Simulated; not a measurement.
# Na4HgP2, r2SCAN: a self-consistent calculation at fixed positions

Program: an electronic-structure code (development build), plane waves with its own PAW datasets. The cell is strained, with displaced atoms. It was generated, and needn't be a real material.

## Input

Lengths are in Å, energies in eV and positions fractional. Keys for the starting density, mixing and convergence are left out.

```yaml
crystal:
  lattice:
    - [4.915414, -0.01509, 0.006844]
    - [-2.470775, 4.290878, 0.004474]
    - [0.020304, -2.84011, 8.426737]
  atoms:
    - { symbol: Na, position: [0.22237, 0.416909, 0.60235] }
    - { symbol: Na, position: [0.679989, 0.563962, 0.358811] }
    - { symbol: Hg, position: [0.023878, 0.006439, 0.989482] }
    - { symbol: P, position: [0.068174, 0.186345, 0.288381] }
    - { symbol: P, position: [0.926629, 0.827895, 0.732072] }
    - { symbol: Na, position: [0.381855, 0.741722, 0.209059] }
    - { symbol: Na, position: [0.60038, 0.236512, 0.813628] }
kpoints:
  mp_grid: { grid: [4, 5, 2], shift: [0.0, 0.5, 0.5] }
magnetization:
  spin_polarized: false
scf:
  occupations: { method: fermi_dirac }
  lower_state_search: "off"
hamiltonian:
  pseudopotentials: { kind: paw }
  xc: r2scan
basis:
  ecutwfc: 500
```

## Result

- Free energy: -21302.9453 eV per cell, -3043.2779 eV per atom (its zero depends on the PAW datasets)
- Energy extrapolated to zero smearing: -21302.9448 eV per cell
- Valence electrons: 66
- k-points at the start of the run: 20
- Spin: not polarised

Electrons near each atom are the smooth valence density's integral over a sphere (radii in Å: Na 1.40, Hg 1.40, P 1.39). The spheres may overlap, only waves up to 11 Å⁻¹ are summed, and the values aren't ionic charges.

| Atom | Electrons |
|---|---|
| Na 1 | 8.29 |
| Na 2 | 8.34 |
| Hg 3 | 18.85 |
| P 4 | 4.48 |
| P 5 | 4.74 |
| Na 6 | 8.32 |
| Na 7 | 8.29 |

Long-wave Fourier components of the smooth valence density, as its integral over the cell times exp(-iG·r), in electrons:

| h k l | d, Å | Re | Im |
|---|---|---|---|
| 0 0 1 | 8.432 | 10.3 | -0.57 |
| 0 1 -1 | 4.221 | 11.8 | -3.79 |
| 0 0 2 | 4.216 | -1.95 | 4.71 |
| 1 -1 0 | 4.215 | 18.8 | 0.78 |
| 1 0 0 | 4.196 | 7.67 | -3.53 |
| 0 1 0 | 4.061 | 4.90 | -1.55 |
| 1 -1 1 | 4.050 | 12.2 | -6.51 |
| 1 0 -1 | 4.025 | 13.0 | -4.01 |
| 1 -1 -1 | 3.541 | -0.67 | -3.38 |
| 0 1 -2 | 3.540 | 7.38 | -5.61 |
| 1 0 1 | 3.536 | 9.13 | 3.75 |
| 0 1 1 | 3.275 | 35.1 | 3.15 |
| 1 -1 2 | 3.266 | 32.8 | 4.02 |
| 1 0 -2 | 3.248 | 35.4 | -0.79 |

This state isn't known to be the ground state.
